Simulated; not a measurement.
# TeF4, PBE: a self-consistent calculation at fixed positions

Program: an electronic-structure code (development build), plane waves with its own PAW datasets. The system is an isolated atom, molecule or cluster in a periodic box.

## Input

Lengths are in Å, energies in eV and positions fractional. Keys for the starting density, mixing and convergence are left out.

```yaml
crystal:
  lattice:
    - [10.350888, 0.0, 0.0]
    - [0.0, 11.317669, 0.0]
    - [0.0, 0.0, 10.657149]
  atoms:
    - { symbol: Te, position: [0.535421491, 0.493528496, 0.448058243], spin: 1.0 }
    - { symbol: F, position: [0.370452942, 0.485795194, 0.381668874] }
    - { symbol: F, position: [0.610502982, 0.632454803, 0.399985744] }
    - { symbol: F, position: [0.629547058, 0.367545197, 0.385087104] }
    - { symbol: F, position: [0.527623469, 0.481197925, 0.618331126] }
kpoints:
  mp_grid: { grid: [1, 1, 1], shift: [0.0, 0.0, 0.0] }
magnetization:
  spin_polarized: true
scf:
  occupations: { method: fermi_dirac, width: 0.0661 }
hamiltonian:
  pseudopotentials: { kind: paw }
  xc: pbe
basis:
  ecutwfc: 420
total_charge: 1
```

## Result

- Free energy: -10202.6116 eV per cell, -2040.5223 eV per atom (its zero depends on the PAW datasets)
- Energy extrapolated to zero smearing: -10202.6096 eV per cell
- Valence electrons: 43
- k-points at the start of the run: 1
- Spin: collinear
- Total spin moment of the cell: about 1.0 μB

Electrons near each atom are the smooth valence density's integral over a sphere (radii in Å: Te 1.40, F 0.96). The spheres may overlap, only waves up to 11 Å⁻¹ are summed, and the values aren't ionic charges. The spin moments are the program's own, from other spheres that don't overlap.

| Atom | Electrons | Spin moment, μB |
|---|---|---|
| Te 1 | 15.02 | 0.09 |
| F 2 | 6.66 | 0.16 |
| F 3 | 6.68 | 0.16 |
| F 4 | 6.66 | 0.16 |
| F 5 | 6.68 | 0.16 |

Long-wave Fourier components of the smooth valence density, as its integral over the cell times exp(-iG·r), in electrons:

| h k l | d, Å | Re | Im |
|---|---|---|---|
| 0 1 0 | 11.318 | -37.2 | -2.02 |
| 0 0 1 | 10.657 | -34.3 | -13.2 |
| 1 0 0 | 10.351 | -35.3 | 8.70 |
| 0 1 1 | 7.759 | 29.4 | 11.3 |
| 0 1 -1 | 7.759 | 30.3 | -8.79 |
| 1 1 0 | 7.638 | 31.3 | -4.13 |
| 1 -1 0 | 7.638 | 30.8 | -6.80 |
| 1 0 1 | 7.425 | 31.0 | 1.73 |
| 1 0 -1 | 7.425 | 25.8 | -16.2 |
| 1 1 1 | 6.208 | -26.0 | -3.03 |
| 1 1 -1 | 6.208 | -24.4 | 10.9 |
| 1 -1 1 | 6.208 | -25.8 | -1.02 |
| 1 -1 -1 | 6.208 | -24.5 | 12.2 |
| 0 2 0 | 5.659 | 24.2 | 3.72 |

This state isn't known to be the ground state.
